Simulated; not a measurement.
# Cu2O2Cs2, a composed functional: a self-consistent calculation at fixed positions

Program: an electronic-structure code (development build), plane waves with its own PAW datasets. The cell is a known structure type with other elements put in, at an estimated volume. It was generated, and needn't be a real material.

## Input

Lengths are in Å, energies in eV and positions fractional. Keys for the starting density, mixing and convergence are left out.

```yaml
crystal:
  lattice:
    - [3.76304173, 0.0, 0.0]
    - [0.0, 3.76304173, 0.0]
    - [0.0, 0.0, 8.577108]
  atoms:
    - { symbol: Cu, position: [0.0, 0.5, 0.132], spin: 1.0 }
    - { symbol: Cu, position: [0.5, 0.0, 0.868], spin: 1.0 }
    - { symbol: O, position: [0.0, 0.0, 0.0] }
    - { symbol: O, position: [0.5, 0.5, 0.0] }
    - { symbol: Cs, position: [0.0, 0.5, 0.667] }
    - { symbol: Cs, position: [0.5, 0.0, 0.333] }
kpoints:
  mp_grid: { grid: [5, 5, 2], shift: [0, 0, 0] }
magnetization:
  spin_polarized: true
scf:
  occupations: { method: fermi_dirac }
hamiltonian:
  pseudopotentials: { kind: paw }
  xc:
    exchange: pbe
    correlation: pbe
    exx: { coeff: 0.335, omega: 0.284 }
basis:
  ecutwfc: 420
```

## Result

- Free energy: -25729.7158 eV per cell, -4288.2860 eV per atom (its zero depends on the PAW datasets)
- Energy extrapolated to zero smearing: -25729.6975 eV per cell
- Valence electrons: 68
- k-points at the start of the run: 12
- Spin: collinear
- Total spin moment of the cell: about 1.1 μB

Electrons near each atom are the smooth valence density's integral over a sphere (radii in Å: Cu 1.40, O 0.95, Cs 1.40). The spheres may overlap, only waves up to 11 Å⁻¹ are summed, and the values aren't ionic charges. The spin moments are the program's own, from other spheres that don't overlap.

| Atom | Electrons | Spin moment, μB |
|---|---|---|
| Cu 1 | 18.39 | 0.14 |
| Cu 2 | 18.39 | 0.14 |
| O 3 | 5.49 | 0.56 |
| O 4 | 5.49 | 0.56 |
| Cs 5 | 6.76 | -0.02 |
| Cs 6 | 6.76 | -0.02 |

Long-wave Fourier components of the smooth valence density, as the integral over the cell of the density times exp(-iG·r), in electrons:

| h k l | d, Å | Re | Im |
|---|---|---|---|
| 0 0 1 | 8.577 | 29.0 | 0.00 |
| 0 0 2 | 4.289 | 2.54 | 0.00 |
| 0 1 1 | 3.446 | 0.00 | 16.4 |
| 0 1 -1 | 3.446 | 0.00 | -16.4 |
| 1 0 1 | 3.446 | 0.00 | -16.4 |
| 1 0 -1 | 3.446 | 0.00 | 16.4 |
| 0 0 3 | 2.859 | -8.76 | 0.00 |
| 0 1 2 | 2.829 | 0.00 | 32.8 |
| 0 1 -2 | 2.829 | 0.00 | -32.8 |
| 1 0 2 | 2.829 | 0.00 | -32.8 |
| 1 0 -2 | 2.829 | 0.00 | 32.8 |
| 1 1 0 | 2.661 | -23.9 | 0.00 |
| 1 -1 0 | 2.661 | -23.9 | 0.00 |
| 1 1 1 | 2.541 | -8.29 | 0.00 |

This state isn't known to be the ground state.
